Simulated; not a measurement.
# GdSi2Ni2, PBE: a self-consistent calculation at fixed positions

Program: an electronic-structure code (development build), plane waves with its own PAW datasets. The cell is a known structure type with other elements put in, then strained and with its atoms displaced. It was generated, and needn't be a real material.

## Input

Lengths are in Å, energies in eV and positions fractional. Keys for the starting density, mixing and convergence are left out.

```yaml
crystal:
  lattice:
    - [0.003558, 3.937461, -0.004862]
    - [3.88677, 0.003558, -0.041829]
    - [1.999151, 1.976785, -5.022381]
  atoms:
    - { symbol: Gd, position: [0.956688, 0.019175, 0.017854] }
    - { symbol: Si, position: [0.259558, 0.424459, 0.278364] }
    - { symbol: Si, position: [0.510153, 0.633754, 0.803236] }
    - { symbol: Ni, position: [0.803607, 0.24156, 0.506888] }
    - { symbol: Ni, position: [0.256772, 0.732185, 0.5151] }
kpoints:
  mp_grid: { grid: [5, 5, 4], shift: [0.5, 0.0, 0.0] }
magnetization:
  spin_polarized: false
scf:
  occupations: { method: fermi_dirac }
  lower_state_search: "off"
hamiltonian:
  pseudopotentials: { kind: paw }
  xc: pbe
basis:
  ecutwfc: 420
```

## Result

- Free energy: -22277.3135 eV per cell, -4455.4627 eV per atom (its zero depends on the PAW datasets)
- Energy extrapolated to zero smearing: -22276.8841 eV per cell
- Valence electrons: 62
- k-points at the start of the run: 51
- Spin: not polarised

Electrons near each atom are the smooth valence density's integral over a sphere (radii in Å: Gd 1.40, Si 1.40, Ni 1.38). The spheres may overlap, only waves up to 11 Å⁻¹ are summed, and the values aren't ionic charges.

| Atom | Electrons |
|---|---|
| Gd 1 | 15.96 |
| Si 2 | 4.99 |
| Si 3 | 3.74 |
| Ni 4 | 18.16 |
| Ni 5 | 17.99 |

Long-wave Fourier components of the smooth valence density, as its integral over the cell times exp(-iG·r), in electrons:

| h k l | d, Å | Re | Im |
|---|---|---|---|
| 0 0 1 | 4.998 | -17.5 | 0.49 |
| 1 0 1 | 3.667 | 6.25 | 1.63 |
| 1 0 0 | 3.660 | 14.3 | 0.79 |
| 0 1 1 | 3.649 | 9.93 | -1.80 |
| 0 1 0 | 3.596 | 8.50 | -1.04 |
| 1 1 1 | 2.768 | -14.1 | 5.48 |
| 1 -1 0 | 2.763 | -15.0 | 12.2 |
| 0 1 2 | 2.557 | 9.69 | -3.67 |
| 1 0 2 | 2.547 | 11.9 | -0.12 |
| 1 0 -1 | 2.541 | 4.34 | 4.57 |
| 0 1 -1 | 2.503 | 10.8 | 0.18 |
| 0 0 2 | 2.499 | 31.9 | -4.70 |
| 1 1 2 | 2.439 | 31.8 | -6.50 |
| 1 -1 -1 | 2.432 | 30.8 | -0.91 |

This state isn't known to be the ground state.
